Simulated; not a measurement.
# CeIn5Co, PBE: a self-consistent calculation at fixed positions

Program: an electronic-structure code (development build), plane waves with its own PAW datasets. The cell is strained, with displaced atoms. It was generated, and needn't be a real material.

## Input

Lengths are in Å, energies in eV and positions fractional. Keys for the starting density, mixing and convergence are left out.

```yaml
crystal:
  lattice:
    - [4.652156, -0.012572, 0.031909]
    - [-0.012572, 4.410227, -0.016925]
    - [0.052291, -0.027736, 7.282885]
  atoms:
    - { symbol: Ce, position: [0.992291, 0.996597, 0.001165] }
    - { symbol: In, position: [0.999295, 0.502832, 0.317618] }
    - { symbol: In, position: [0.512378, 0.996065, 0.31007] }
    - { symbol: In, position: [0.981971, 0.521555, 0.691438] }
    - { symbol: In, position: [0.500767, 0.009993, 0.691889] }
    - { symbol: Co, position: [0.999772, 0.001773, 0.492916] }
    - { symbol: In, position: [0.499886, 0.481647, 0.99957] }
kpoints:
  mp_grid: { grid: [4, 4, 3], shift: [0.0, 0.0, 0.0] }
magnetization:
  spin_polarized: false
scf:
  occupations: { method: fermi_dirac }
  lower_state_search: "off"
hamiltonian:
  pseudopotentials: { kind: paw }
  xc: pbe
basis:
  ecutwfc: 420
```

## Result

- Free energy: -39692.3010 eV per cell, -5670.3287 eV per atom (its zero depends on the PAW datasets)
- Energy extrapolated to zero smearing: -39692.1817 eV per cell
- Valence electrons: 94
- k-points at the start of the run: 26
- Spin: not polarised

Electrons near each atom are the smooth valence density's integral over a sphere (radii in Å: Ce 1.40, In 1.40, Co 1.39). The spheres may overlap, only waves up to 11 Å⁻¹ are summed, and the values aren't ionic charges.

| Atom | Electrons |
|---|---|
| Ce 1 | 9.46 |
| In 2 | 11.68 |
| In 3 | 11.60 |
| In 4 | 11.65 |
| In 5 | 11.57 |
| Co 6 | 16.80 |
| In 7 | 11.59 |

Long-wave Fourier components of the smooth valence density, as its integral over the cell times exp(-iG·r), in electrons:

| h k l | d, Å | Re | Im |
|---|---|---|---|
| 0 0 1 | 7.282 | -11.8 | -0.46 |
| 1 0 0 | 4.652 | 12.7 | 2.41 |
| 0 1 0 | 4.410 | 12.5 | -0.01 |
| 1 0 1 | 3.945 | -17.6 | -0.99 |
| 1 0 -1 | 3.896 | -16.9 | 0.26 |
| 0 1 -1 | 3.785 | -16.0 | -0.33 |
| 0 1 1 | 3.760 | -16.5 | -1.92 |
| 0 0 2 | 3.641 | 3.41 | 2.05 |
| 1 -1 0 | 3.209 | -5.70 | -2.40 |
| 1 1 0 | 3.192 | -5.96 | 2.41 |
| 1 -1 1 | 2.953 | 13.0 | -0.87 |
| 1 1 1 | 2.928 | 10.0 | 0.10 |
| 1 -1 -1 | 2.920 | 7.42 | 0.29 |
| 1 1 -1 | 2.919 | 10.3 | 1.61 |

This state isn't known to be the ground state.
